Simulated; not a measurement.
# Ge8Li4Ca4, PBE: a self-consistent calculation at fixed positions

Program: an electronic-structure code (development build), plane waves with its own PAW datasets. The cell is disordered. It was generated, and needn't be a real material.

## Input

Lengths are in Å, energies in eV and positions fractional. Keys for the starting density, mixing and convergence are left out.

```yaml
crystal:
  lattice:
    - [6.747313, -1.245466, 0.382962]
    - [0.741198, 6.605515, -0.512543]
    - [-0.185391, -0.290043, 8.163226]
  atoms:
    - { symbol: Ge, position: [0.340863, 0.074717, 0.228301] }
    - { symbol: Ge, position: [0.287484, 0.698481, 0.451748] }
    - { symbol: Ge, position: [0.561108, 0.721595, 0.216694] }
    - { symbol: Ge, position: [0.866066, 0.99801, 0.155759] }
    - { symbol: Li, position: [0.68832, 0.347718, 0.195096] }
    - { symbol: Li, position: [0.754507, 0.597048, 0.940557] }
    - { symbol: Li, position: [0.501474, 0.566683, 0.686875] }
    - { symbol: Li, position: [0.924687, 0.69887, 0.335728] }
    - { symbol: Ge, position: [0.211401, 0.602313, 0.112924] }
    - { symbol: Ge, position: [0.839664, 0.435885, 0.556688] }
    - { symbol: Ge, position: [0.061771, 0.324443, 0.296324] }
    - { symbol: Ge, position: [0.046382, 0.035384, 0.537035] }
    - { symbol: Ca, position: [0.611454, 0.036336, 0.500411] }
    - { symbol: Ca, position: [0.565886, 0.032895, 0.907071] }
    - { symbol: Ca, position: [0.037177, 0.264785, 0.87733] }
    - { symbol: Ca, position: [0.136247, 0.778634, 0.801521] }
kpoints:
  mp_grid: { grid: [3, 3, 3], shift: [0.0, 0.0, 0.5] }
magnetization:
  spin_polarized: false
scf:
  occupations: { method: fermi_dirac }
  lower_state_search: "off"
hamiltonian:
  pseudopotentials: { kind: paw }
  xc: pbe
basis:
  ecutwfc: 420
```

## Result

- Free energy: -42446.5452 eV per cell, -2652.9091 eV per atom (its zero depends on the PAW datasets)
- Energy extrapolated to zero smearing: -42446.4097 eV per cell
- Valence electrons: 164
- k-points at the start of the run: 14
- Spin: not polarised

Electrons near each atom are the smooth valence density's integral over a sphere (radii in Å: Ge 1.40, Li 1.40, Ca 1.40). The spheres may overlap, only waves up to 11 Å⁻¹ are summed, and the values aren't ionic charges.

| Atom | Electrons |
|---|---|
| Ge 1 | 12.72 |
| Ge 2 | 12.76 |
| Ge 3 | 12.91 |
| Ge 4 | 12.81 |
| Li 5 | 2.73 |
| Li 6 | 2.59 |
| Li 7 | 2.57 |
| Li 8 | 2.91 |
| Ge 9 | 12.80 |
| Ge 10 | 12.76 |
| Ge 11 | 12.91 |
| Ge 12 | 12.70 |
| Ca 13 | 8.50 |
| Ca 14 | 8.44 |
| Ca 15 | 8.44 |
| Ca 16 | 8.46 |

Long-wave Fourier components of the smooth valence density, as its integral over the cell times exp(-iG·r), in electrons:

| h k l | d, Å | Re | Im |
|---|---|---|---|
| 0 0 1 | 8.113 | -10.9 | -36.0 |
| 1 0 0 | 6.849 | 19.3 | -12.2 |
| 0 1 0 | 6.606 | 13.1 | 6.66 |
| 0 1 -1 | 5.429 | -1.94 | 5.75 |
| 1 0 1 | 5.317 | -16.9 | 5.90 |
| 1 0 -1 | 5.154 | 1.43 | -8.23 |
| 1 -1 0 | 4.932 | -20.4 | 26.5 |
| 0 1 1 | 4.863 | 6.36 | -0.01 |
| 1 1 0 | 4.596 | 5.79 | -16.4 |
| 1 -1 1 | 4.429 | 26.6 | 1.65 |
| 1 1 -1 | 4.099 | -8.27 | 7.47 |
| 0 0 2 | 4.056 | -3.36 | -11.2 |
| 1 -1 -1 | 4.029 | -14.9 | 14.4 |
| 1 1 1 | 3.905 | -13.6 | 28.9 |

This state isn't known to be the ground state.
